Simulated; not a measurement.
# Cu2Ag2Se2, r2SCAN: a self-consistent calculation at fixed positions

Program: an electronic-structure code (development build), plane waves with its own PAW datasets. The cell is strained, with displaced atoms. It was generated, and needn't be a real material.

## Input

Lengths are in Å, energies in eV and positions fractional. Keys for the starting density, mixing and convergence are left out.

```yaml
crystal:
  lattice:
    - [4.051446, -0.035656, 0.125919]
    - [-0.035352, 4.411268, 0.121307]
    - [0.193557, 0.18807, 6.281057]
  atoms:
    - { symbol: Cu, position: [0.243447, 0.744263, 0.096719] }
    - { symbol: Cu, position: [0.747682, 0.241382, 0.899032] }
    - { symbol: Ag, position: [0.245327, 0.239048, 0.44697] }
    - { symbol: Ag, position: [0.753487, 0.742043, 0.545146] }
    - { symbol: Se, position: [0.257602, 0.269464, 0.871151] }
    - { symbol: Se, position: [0.73971, 0.750529, 0.125167] }
kpoints:
  mp_grid: { grid: [5, 4, 3], shift: [0.0, 0.5, 0.5] }
magnetization:
  spin_polarized: false
scf:
  occupations: { method: fermi_dirac }
  lower_state_search: "off"
hamiltonian:
  pseudopotentials: { kind: paw }
  xc: r2scan
basis:
  ecutwfc: 500
```

## Result

- Free energy: -39423.3144 eV per cell, -6570.5524 eV per atom (its zero depends on the PAW datasets)
- Energy extrapolated to zero smearing: -39423.2885 eV per cell
- Valence electrons: 108
- k-points at the start of the run: 30
- Spin: not polarised

Electrons near each atom are the smooth valence density's integral over a sphere (radii in Å: Cu 1.40, Ag 1.40, Se 1.40). The spheres may overlap, only waves up to 11 Å⁻¹ are summed, and the values aren't ionic charges.

| Atom | Electrons |
|---|---|
| Cu 1 | 19.38 |
| Cu 2 | 19.38 |
| Ag 3 | 17.89 |
| Ag 4 | 17.90 |
| Se 5 | 15.78 |
| Se 6 | 15.79 |

Long-wave Fourier components of the smooth valence density, as the integral over the cell of the density times exp(-iG·r), in electrons:

| h k l | d, Å | Re | Im |
|---|---|---|---|
| 0 0 1 | 6.264 | 16.4 | -0.19 |
| 0 1 0 | 4.405 | -0.97 | 0.13 |
| 1 0 0 | 4.045 | -0.23 | 0.00 |
| 0 1 1 | 3.706 | 26.2 | -0.52 |
| 0 1 -1 | 3.509 | -27.7 | 1.07 |
| 1 0 1 | 3.499 | -10.6 | -0.67 |
| 1 0 -1 | 3.305 | 7.97 | 0.16 |
| 0 0 2 | 3.132 | 30.2 | 1.29 |
| 1 -1 0 | 3.009 | 17.9 | 0.66 |
| 1 1 0 | 2.951 | -17.4 | 1.72 |
| 1 1 1 | 2.761 | 29.1 | 4.63 |
| 1 -1 1 | 2.719 | -31.0 | 1.95 |
| 1 -1 -1 | 2.705 | -30.3 | 3.33 |
| 0 1 2 | 2.626 | 58.9 | 2.52 |

This state isn't known to be the ground state.
